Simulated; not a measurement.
# U2Ge2Te2, PBE +U: a self-consistent calculation at fixed positions

Program: an electronic-structure code (development build), plane waves with its own PAW datasets. The cell matches entry 1537531 of the Crystallography Open Database, at 1.010 times its volume per atom.

## Input

Lengths are in Å, energies in eV and positions fractional. Keys for the starting density, mixing and convergence are left out.

```yaml
crystal:
  lattice:
    - [-2.06007432, 2.06007432, 8.83145601]
    - [2.06007432, -2.06007432, 8.83145601]
    - [2.06007432, 2.06007432, -8.83145601]
  atoms:
    - { symbol: U, position: [0.123, 0.123, 0.0], spin: 2.0 }
    - { symbol: U, position: [0.877, 0.877, 0.0], spin: 2.0 }
    - { symbol: Ge, position: [0.5, 0.0, 0.5] }
    - { symbol: Ge, position: [0.0, 0.5, 0.5] }
    - { symbol: Te, position: [0.3123, 0.3123, 0.0] }
    - { symbol: Te, position: [0.6877, 0.6877, 0.0] }
kpoints:
  mp_grid: { grid: [5, 5, 6], shift: [0.0, 0.0, 0.5] }
magnetization:
  spin_polarized: true
scf:
  occupations: { method: gaussian, width: 0.0205 }
hamiltonian:
  pseudopotentials: { kind: paw }
  xc: pbe
  hubbard:
    projectors: atomic
    sites: [{ species: U, l: f, u: 6.03, j: 0.56 }]
basis:
  ecutwfc: 420
```

## Result

- Free energy: -50731.0316 eV per cell, -8455.1719 eV per atom (its zero depends on the PAW datasets)
- Energy extrapolated to zero smearing: -50731.0315 eV per cell
- Valence electrons: 88
- k-points at the start of the run: 75 (the crystal's symmetry wasn't imposed)
- Spin: collinear
- Total spin moment of the cell: about 5.3 μB

Electrons near each atom are the smooth valence density's integral over a sphere (radii in Å: U 1.40, Ge 1.40, Te 1.40). The spheres may overlap, only waves up to 11 Å⁻¹ are summed, and the values aren't ionic charges. The spin moments are the program's own, from other spheres that don't overlap.

| Atom | Electrons | Spin moment, μB |
|---|---|---|
| U 1 | 11.00 | 2.63 |
| U 2 | 11.00 | 2.63 |
| Ge 3 | 12.92 | -0.07 |
| Ge 4 | 12.92 | -0.07 |
| Te 5 | 14.23 | -0.12 |
| Te 6 | 14.23 | -0.12 |

Long-wave Fourier components of the smooth valence density, as the integral over the cell of the density times exp(-iG·r), in electrons:

| h k l | d, Å | Re | Im |
|---|---|---|---|
| 1 1 -1 | 8.832 | 6.10 | 0.00 |
| 2 2 -2 | 4.416 | 5.47 | 0.00 |
| 0 1 0 | 4.012 | 2.70 | 0.00 |
| 0 1 -1 | 4.012 | 2.74 | 0.00 |
| 1 0 0 | 4.012 | 2.68 | 0.00 |
| 1 0 -1 | 4.012 | 2.71 | 0.00 |
| 1 2 -2 | 3.376 | 10.2 | 0.00 |
| 1 2 -1 | 3.376 | 10.2 | 0.00 |
| 2 1 -2 | 3.376 | 10.2 | 0.00 |
| 2 1 -1 | 3.376 | 10.2 | 0.00 |
| 3 3 -3 | 2.944 | 31.0 | 0.00 |
| 0 0 1 | 2.913 | 9.82 | 0.00 |
| 1 -1 0 | 2.913 | 9.80 | 0.00 |
| 0 2 -1 | 2.767 | -30.5 | 0.00 |

This state isn't known to be the ground state. An open f shell has many self-consistent states, and a run often ends in a higher one.
